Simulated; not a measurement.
# La2Br3, LDA: a self-consistent calculation at fixed positions

Program: an electronic-structure code (development build), plane waves with its own PAW datasets. The cell is a known structure type with other elements put in, at an estimated volume, with no exact symmetry. It was generated, and needn't be a real material.

## Input

Lengths are in Å, energies in eV and positions fractional. Keys for the starting density, mixing and convergence are left out.

```yaml
crystal:
  lattice:
    - [4.88733529, 0.00300883, -0.00465955]
    - [-2.44106175, 4.22064621, -0.00259541]
    - [-0.00725695, -0.00885674, 7.6190347]
  atoms:
    - { symbol: La, position: [0.337974, 0.65214, 0.250896] }
    - { symbol: La, position: [0.684533, 0.33415, 0.751175] }
    - { symbol: Br, position: [0.249029, 0.257023, 0.997444] }
    - { symbol: Br, position: [0.738492, 0.98728, 0.003128] }
    - { symbol: Br, position: [0.985507, 0.741046, 0.999814] }
kpoints:
  mp_grid: { grid: [4, 4, 3], shift: [0.5, 0.5, 0.5] }
magnetization:
  spin_polarized: false
scf:
  occupations: { method: fermi_dirac }
  lower_state_search: "off"
hamiltonian:
  pseudopotentials: { kind: paw }
  xc: lda
basis:
  ecutwfc: 420
```

## Result

- Free energy: -20226.0097 eV per cell, -4045.2019 eV per atom (its zero depends on the PAW datasets)
- Energy extrapolated to zero smearing: -20225.9058 eV per cell
- Valence electrons: 43
- k-points at the start of the run: 24
- Spin: not polarised

Electrons near each atom are the smooth valence density's integral over a sphere (radii in Å: La 1.40, Br 1.40). The spheres may overlap, only waves up to 11 Å⁻¹ are summed, and the values aren't ionic charges.

| Atom | Electrons |
|---|---|
| La 1 | 8.40 |
| La 2 | 8.39 |
| Br 3 | 6.99 |
| Br 4 | 7.11 |
| Br 5 | 7.08 |

Long-wave Fourier components of the smooth valence density, as its integral over the cell times exp(-iG·r), in electrons:

| h k l | d, Å | Re | Im |
|---|---|---|---|
| 0 0 1 | 7.619 | 18.3 | -0.02 |
| 1 0 0 | 4.232 | -1.76 | 0.80 |
| 1 -1 0 | 4.228 | -1.61 | 0.93 |
| 0 1 0 | 4.222 | -2.89 | 0.05 |
| 0 0 2 | 3.809 | 0.88 | 0.12 |
| 1 0 -1 | 3.704 | 12.8 | -0.30 |
| 1 -1 -1 | 3.697 | -5.71 | 1.17 |
| 0 1 -1 | 3.697 | -5.96 | -0.07 |
| 1 -1 1 | 3.696 | 13.2 | -0.86 |
| 1 0 1 | 3.695 | -6.12 | 1.11 |
| 0 1 1 | 3.689 | 12.3 | 0.54 |
| 1 0 -2 | 2.835 | 5.72 | -0.04 |
| 0 1 -2 | 2.832 | 5.86 | 0.52 |
| 1 -1 -2 | 2.831 | 5.85 | -0.30 |

This state isn't known to be the ground state.
